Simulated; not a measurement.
# SNbNa2Cs2, a composed functional: a self-consistent calculation at fixed positions

Program: an electronic-structure code (development build), plane waves with its own PAW datasets. The cell is a crystal's, with a point defect. It was generated, and needn't be a real material.

## Input

Lengths are in Å, energies in eV and positions fractional. Keys for the starting density, mixing and convergence are left out.

```yaml
crystal:
  lattice:
    - [4.612264, -0.089672, 0.108401]
    - [-0.089672, 4.673757, 0.028516]
    - [0.176643, 0.046468, 7.39363]
  atoms:
    - { symbol: S, position: [0.244034, 0.259476, 0.21784] }
    - { symbol: Nb, position: [0.749806, 0.753541, 0.785946] }
    - { symbol: Na, position: [0.747028, 0.260412, 0.02286] }
    - { symbol: Na, position: [0.273662, 0.75743, 0.007583] }
    - { symbol: Cs, position: [0.25106, 0.246972, 0.657404] }
    - { symbol: Cs, position: [0.730711, 0.766557, 0.350682] }
kpoints:
  mp_grid: { grid: [4, 4, 3], shift: [0.5, 0.5, 0.0] }
magnetization:
  spin_polarized: false
scf:
  occupations: { method: gaussian, width: 0.0243 }
  lower_state_search: "off"
hamiltonian:
  pseudopotentials: { kind: paw }
  xc: { exchange: { b88: 0.61, rpw86: 0.39 }, correlation: pbe }
basis:
  ecutwfc: 420
```

## Result

- Free energy: -19876.9516 eV per cell, -3312.8253 eV per atom (its zero depends on the PAW datasets)
- Energy extrapolated to zero smearing: -19876.9499 eV per cell
- Valence electrons: 55
- k-points at the start of the run: 24
- Spin: not polarised

Electrons near each atom are the smooth valence density's integral over a sphere (radii in Å: S 1.32, Nb 1.40, Na 1.40, Cs 1.40). The spheres may overlap, only waves up to 11 Å⁻¹ are summed, and the values aren't ionic charges.

| Atom | Electrons |
|---|---|
| S 1 | 5.33 |
| Nb 2 | 11.26 |
| Na 3 | 8.51 |
| Na 4 | 8.52 |
| Cs 5 | 6.74 |
| Cs 6 | 6.73 |

Long-wave Fourier components of the smooth valence density, as its integral over the cell times exp(-iG·r), in electrons:

| h k l | d, Å | Re | Im |
|---|---|---|---|
| 0 0 1 | 7.387 | 12.1 | 4.58 |
| 0 1 0 | 4.671 | 0.48 | 5.22 |
| 1 0 0 | 4.606 | -1.81 | 5.25 |
| 1 0 1 | 3.995 | -5.05 | 1.38 |
| 0 1 1 | 3.973 | -6.06 | 1.24 |
| 0 1 -1 | 3.924 | 5.12 | 0.91 |
| 1 0 -1 | 3.827 | 3.31 | 0.70 |
| 0 0 2 | 3.693 | 0.26 | -0.43 |
| 1 -1 0 | 3.345 | 4.12 | 1.34 |
| 1 1 0 | 3.217 | -3.56 | -1.50 |
| 1 -1 1 | 3.076 | -14.0 | 5.22 |
| 1 -1 -1 | 3.019 | -15.2 | -5.47 |
| 1 1 1 | 2.997 | 14.2 | -6.72 |
| 1 0 2 | 2.951 | -9.09 | -3.68 |

This state isn't known to be the ground state.
